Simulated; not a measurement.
# Sc3Ag8, r2SCAN: a self-consistent calculation at fixed positions

Program: an electronic-structure code (development build), plane waves with its own PAW datasets. The system is an isolated atom, molecule or cluster in a periodic box.

## Input

Lengths are in Å, energies in eV and positions fractional. Keys for the starting density, mixing and convergence are left out.

```yaml
crystal:
  lattice:
    - [16.258763, 0.0, 0.0]
    - [0.0, 16.258763, 0.0]
    - [0.0, 0.0, 16.258763]
  atoms:
    - { symbol: Sc, position: [0.5, 0.5, 0.5] }
    - { symbol: Ag, position: [0.401129624, 0.598870376, 0.598870376] }
    - { symbol: Ag, position: [0.401129624, 0.401129624, 0.401129624] }
    - { symbol: Ag, position: [0.401129624, 0.598870376, 0.401129624] }
    - { symbol: Ag, position: [0.401129624, 0.401129624, 0.598870376] }
    - { symbol: Ag, position: [0.598870376, 0.598870376, 0.401129624] }
    - { symbol: Ag, position: [0.598870376, 0.401129624, 0.598870376] }
    - { symbol: Ag, position: [0.598870376, 0.598870376, 0.598870376] }
    - { symbol: Sc, position: [0.5, 0.697740752, 0.697740752] }
    - { symbol: Sc, position: [0.302259248, 0.302259248, 0.5] }
    - { symbol: Ag, position: [0.598870376, 0.401129624, 0.401129624] }
kpoints:
  mp_grid: { grid: [1, 1, 1], shift: [0.0, 0.0, 0.0] }
magnetization:
  spin_polarized: false
scf:
  occupations: { method: gaussian, width: 0.1832 }
  lower_state_search: "off"
hamiltonian:
  pseudopotentials: { kind: paw }
  xc: r2scan
total_charge: 1
basis:
  ecutwfc: 500
```

## Result

- Free energy: -67232.9125 eV per cell, -6112.0830 eV per atom (its zero depends on the PAW datasets)
- Energy extrapolated to zero smearing: -67232.7950 eV per cell
- Valence electrons: 184
- k-points at the start of the run: 1
- Spin: not polarised

Electrons near each atom are the smooth valence density's integral over a sphere (radii in Å: Sc 1.40, Ag 1.40). The spheres may overlap, only waves up to 11 Å⁻¹ are summed, and the values aren't ionic charges.

| Atom | Electrons |
|---|---|
| Sc 1 | 9.46 |
| Ag 2 | 17.97 |
| Ag 3 | 17.97 |
| Ag 4 | 17.90 |
| Ag 5 | 17.97 |
| Ag 6 | 17.89 |
| Ag 7 | 17.90 |
| Ag 8 | 17.97 |
| Sc 9 | 9.25 |
| Sc 10 | 9.25 |
| Ag 11 | 17.89 |

Long-wave Fourier components of the smooth valence density, as its integral over the cell times exp(-iG·r), in electrons:

| h k l | d, Å | Re | Im |
|---|---|---|---|
| 0 0 1 | 16.259 | -146 | 9.84 |
| 0 1 0 | 16.259 | -139 | 0.00 |
| 1 0 0 | 16.259 | -146 | -9.84 |
| 0 1 1 | 11.497 | 103 | 3.05 |
| 0 1 -1 | 11.497 | 121 | 9.55 |
| 1 0 1 | 11.497 | 115 | 0.00 |
| 1 0 -1 | 11.497 | 115 | 19.2 |
| 1 1 0 | 11.497 | 103 | -3.05 |
| 1 -1 0 | 11.497 | 121 | 9.55 |
| 1 1 1 | 9.387 | -72.8 | 0.00 |
| 1 1 -1 | 9.387 | -90.4 | -6.33 |
| 1 -1 1 | 9.387 | -108 | 0.00 |
| 1 -1 -1 | 9.387 | -90.4 | -6.33 |
| 0 0 2 | 8.129 | 58.3 | -6.15 |

This state isn't known to be the ground state.
